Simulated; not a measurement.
# Se6Si3, r2SCAN: a self-consistent calculation at fixed positions

Program: an electronic-structure code (development build), plane waves with its own PAW datasets. The cell is a crystal's, with a point defect. It was generated, and needn't be a real material.

## Input

Lengths are in Å, energies in eV and positions fractional. Keys for the starting density, mixing and convergence are left out.

```yaml
crystal:
  lattice:
    - [-0.11543, 7.034853, 0.002639]
    - [7.270289, -0.11543, -0.046758]
    - [3.611946, 3.457763, -5.423401]
  atoms:
    - { symbol: Se, position: [0.011835, 0.018822, 0.985519] }
    - { symbol: Se, position: [0.797539, 0.28772, 0.439027] }
    - { symbol: Si, position: [0.602995, 0.393199, 0.218722] }
    - { symbol: Si, position: [0.232786, 0.408746, 0.160836] }
    - { symbol: Si, position: [0.149012, 0.848367, 0.71111] }
    - { symbol: Se, position: [0.95562, 0.658088, 0.678] }
    - { symbol: Se, position: [0.408238, 0.661276, 0.149453] }
    - { symbol: Se, position: [0.388168, 0.660162, 0.670864] }
    - { symbol: Se, position: [0.426508, 0.172035, 0.184705] }
kpoints:
  mp_grid: { grid: [3, 3, 4], shift: [0.0, 0.0, 0.0] }
magnetization:
  spin_polarized: false
scf:
  occupations: { method: fermi_dirac }
  lower_state_search: "off"
hamiltonian:
  pseudopotentials: { kind: paw }
  xc: r2scan
total_charge: 2
basis:
  ecutwfc: 500
```

## Result

- Free energy: -34792.0516 eV per cell, -3865.7835 eV per atom (its zero depends on the PAW datasets)
- Energy extrapolated to zero smearing: -34791.9359 eV per cell
- Valence electrons: 106
- k-points at the start of the run: 19
- Spin: not polarised

Electrons near each atom are the smooth valence density's integral over a sphere (radii in Å: Se 1.40, Si 1.40). The spheres may overlap, only waves up to 11 Å⁻¹ are summed, and the values aren't ionic charges.

| Atom | Electrons |
|---|---|
| Se 1 | 14.50 |
| Se 2 | 14.72 |
| Si 3 | 3.17 |
| Si 4 | 3.43 |
| Si 5 | 3.44 |
| Se 6 | 14.91 |
| Se 7 | 15.05 |
| Se 8 | 14.81 |
| Se 9 | 15.14 |

Long-wave Fourier components of the smooth valence density, as its integral over the cell times exp(-iG·r), in electrons:

| h k l | d, Å | Re | Im |
|---|---|---|---|
| 0 1 1 | 6.066 | -12.7 | -4.89 |
| 0 1 0 | 5.994 | -8.25 | 7.11 |
| 1 0 0 | 5.894 | -3.58 | -9.98 |
| 1 0 1 | 5.892 | -4.19 | 8.45 |
| 0 0 1 | 5.401 | 3.27 | -5.22 |
| 1 -1 0 | 5.137 | -5.59 | -0.44 |
| 1 1 1 | 4.974 | 0.15 | 2.93 |
| 1 -1 -1 | 3.740 | 26.4 | 2.39 |
| 1 -1 1 | 3.705 | 25.9 | 2.19 |
| 1 1 2 | 3.674 | 29.1 | -10.4 |
| 1 1 0 | 3.643 | 27.7 | -0.81 |
| 0 2 1 | 3.634 | 25.8 | -2.45 |
| 2 0 1 | 3.516 | 24.8 | -0.71 |
| 0 1 2 | 3.243 | 40.0 | -3.31 |

This state isn't known to be the ground state.
